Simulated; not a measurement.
# Lu2V2O8, r2SCAN: a self-consistent calculation at fixed positions

Program: an electronic-structure code (development build), plane waves with its own PAW datasets. The cell matches entry 9013519 of the Crystallography Open Database, at 1.023 times its volume per atom.

## Input

Lengths are in Å, energies in eV and positions fractional. Keys for the starting density, mixing and convergence are left out.

```yaml
crystal:
  lattice:
    - [-3.53914532, 3.53914532, 3.14175858]
    - [3.53914532, -3.53914532, 3.14175858]
    - [3.53914532, 3.53914532, -3.14175858]
  atoms:
    - { symbol: Lu, position: [0.875, 0.125, 0.75] }
    - { symbol: Lu, position: [0.125, 0.875, 0.25] }
    - { symbol: V, position: [0.625, 0.375, 0.25] }
    - { symbol: V, position: [0.375, 0.625, 0.75] }
    - { symbol: O, position: [0.6392, 0.2032, 0.436] }
    - { symbol: O, position: [0.2032, 0.2672, 0.564] }
    - { symbol: O, position: [0.2672, 0.2032, 0.064] }
    - { symbol: O, position: [0.2032, 0.6392, 0.936] }
    - { symbol: O, position: [0.3608, 0.7968, 0.564] }
    - { symbol: O, position: [0.7968, 0.3608, 0.064] }
    - { symbol: O, position: [0.7328, 0.7968, 0.936] }
    - { symbol: O, position: [0.7968, 0.7328, 0.436] }
kpoints:
  mp_grid: { grid: [4, 4, 4], shift: [0.0, 0.0, 0.0] }
magnetization:
  spin_polarized: false
scf:
  occupations: { method: fermi_dirac }
  lower_state_search: "off"
hamiltonian:
  pseudopotentials: { kind: paw }
  xc: r2scan
basis:
  ecutwfc: 500
```

## Result

- Free energy: -39888.3318 eV per cell, -3324.0276 eV per atom (its zero depends on the PAW datasets)
- Energy extrapolated to zero smearing: -39888.3318 eV per cell
- Valence electrons: 124
- k-points at the start of the run: 13
- Spin: not polarised

Electrons near each atom are the smooth valence density's integral over a sphere (radii in Å: Lu 1.40, V 1.40, O 0.95). The spheres may overlap, only waves up to 11 Å⁻¹ are summed, and the values aren't ionic charges.

| Atom | Electrons |
|---|---|
| Lu 1 | 22.85 |
| Lu 2 | 22.85 |
| V 3 | 14.94 |
| V 4 | 14.94 |
| O 5 | 5.78 |
| O 6 | 5.78 |
| O 7 | 5.78 |
| O 8 | 5.78 |
| O 9 | 5.78 |
| O 10 | 5.78 |
| O 11 | 5.78 |
| O 12 | 5.78 |

Long-wave Fourier components of the smooth valence density, as its integral over the cell times exp(-iG·r), in electrons:

| h k l | d, Å | Re | Im |
|---|---|---|---|
| 0 1 0 | 4.699 | 12.9 | 0.00 |
| 0 1 -1 | 4.699 | -12.9 | 0.00 |
| 1 0 0 | 4.699 | 12.9 | 0.00 |
| 1 0 -1 | 4.699 | 12.9 | 0.00 |
| 1 -1 1 | 3.539 | -61.3 | 0.00 |
| 1 -1 -1 | 3.539 | 61.3 | 0.00 |
| 2 -1 -1 | 2.827 | 2.44 | 0.00 |
| 0 1 1 | 2.827 | 2.44 | 0.00 |
| 0 1 -2 | 2.827 | -2.44 | 0.00 |
| 1 0 1 | 2.827 | -2.44 | 0.00 |
| 1 0 -2 | 2.827 | -2.44 | 0.00 |
| 1 -2 0 | 2.827 | -2.44 | 0.00 |
| 1 -2 1 | 2.827 | -2.44 | 0.00 |
| 2 -1 0 | 2.827 | -2.44 | 0.00 |

This state isn't known to be the ground state.
